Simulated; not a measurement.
# K3Au3Sn2, r2SCAN: a self-consistent calculation at fixed positions

Program: an electronic-structure code (development build), plane waves with its own PAW datasets. The cell is a known structure type with other elements put in, then strained and with its atoms displaced. It was generated, and needn't be a real material.

## Input

Lengths are in Å, energies in eV and positions fractional. Keys for the starting density, mixing and convergence are left out.

```yaml
crystal:
  lattice:
    - [6.161111, -0.084395, 0.006821]
    - [-3.153644, 5.430363, 0.105722]
    - [-3.097024, 1.984097, 7.194909]
  atoms:
    - { symbol: K, position: [0.504864, 0.512593, 0.510679] }
    - { symbol: Au, position: [0.566516, 0.026479, 0.964421] }
    - { symbol: Au, position: [0.059049, 0.602328, 0.99309] }
    - { symbol: Au, position: [0.509424, 0.460673, 0.014693] }
    - { symbol: Sn, position: [0.241711, 0.745045, 0.720169] }
    - { symbol: Sn, position: [0.811473, 0.252445, 0.285045] }
    - { symbol: K, position: [0.059385, 0.863122, 0.278158] }
    - { symbol: K, position: [0.923723, 0.048973, 0.821341] }
kpoints:
  mp_grid: { grid: [4, 4, 3], shift: [0.5, 0.5, 0.0] }
magnetization:
  spin_polarized: false
scf:
  occupations: { method: cold, width: 0.0301 }
  lower_state_search: "off"
hamiltonian:
  pseudopotentials: { kind: paw }
  xc: r2scan
basis:
  ecutwfc: 500
```

## Result

- Free energy: -56196.2706 eV per cell, -7024.5338 eV per atom (its zero depends on the PAW datasets)
- Energy extrapolated to zero smearing: -56196.2710 eV per cell
- Valence electrons: 112
- k-points at the start of the run: 24
- Spin: not polarised

Electrons near each atom are the smooth valence density's integral over a sphere (radii in Å: K 1.40, Au 1.40, Sn 1.40). The spheres may overlap, only waves up to 11 Å⁻¹ are summed, and the values aren't ionic charges.

| Atom | Electrons |
|---|---|
| K 1 | 7.81 |
| Au 2 | 17.84 |
| Au 3 | 17.94 |
| Au 4 | 17.85 |
| Sn 5 | 12.38 |
| Sn 6 | 12.26 |
| K 7 | 7.88 |
| K 8 | 7.93 |

Long-wave Fourier components of the smooth valence density, as its integral over the cell times exp(-iG·r), in electrons:

| h k l | d, Å | Re | Im |
|---|---|---|---|
| 0 0 1 | 7.157 | 40.8 | 2.97 |
| 1 -1 -1 | 5.269 | -8.24 | 0.58 |
| 0 1 0 | 5.172 | -8.75 | 6.80 |
| 1 0 0 | 5.158 | -5.02 | 1.72 |
| 0 1 1 | 4.893 | -18.7 | 6.21 |
| 1 -1 0 | 4.798 | -22.7 | -2.49 |
| 1 0 -1 | 4.699 | -21.9 | 8.66 |
| 1 -1 -2 | 3.845 | 11.1 | 1.80 |
| 1 0 1 | 3.809 | 5.74 | -2.56 |
| 0 1 -1 | 3.726 | 9.63 | -3.59 |
| 0 0 2 | 3.579 | 18.2 | 10.8 |
| 0 1 2 | 3.426 | -16.2 | 13.3 |
| 1 -1 1 | 3.335 | -18.9 | -5.55 |
| 1 0 -2 | 3.296 | -17.9 | -3.83 |

This state isn't known to be the ground state.
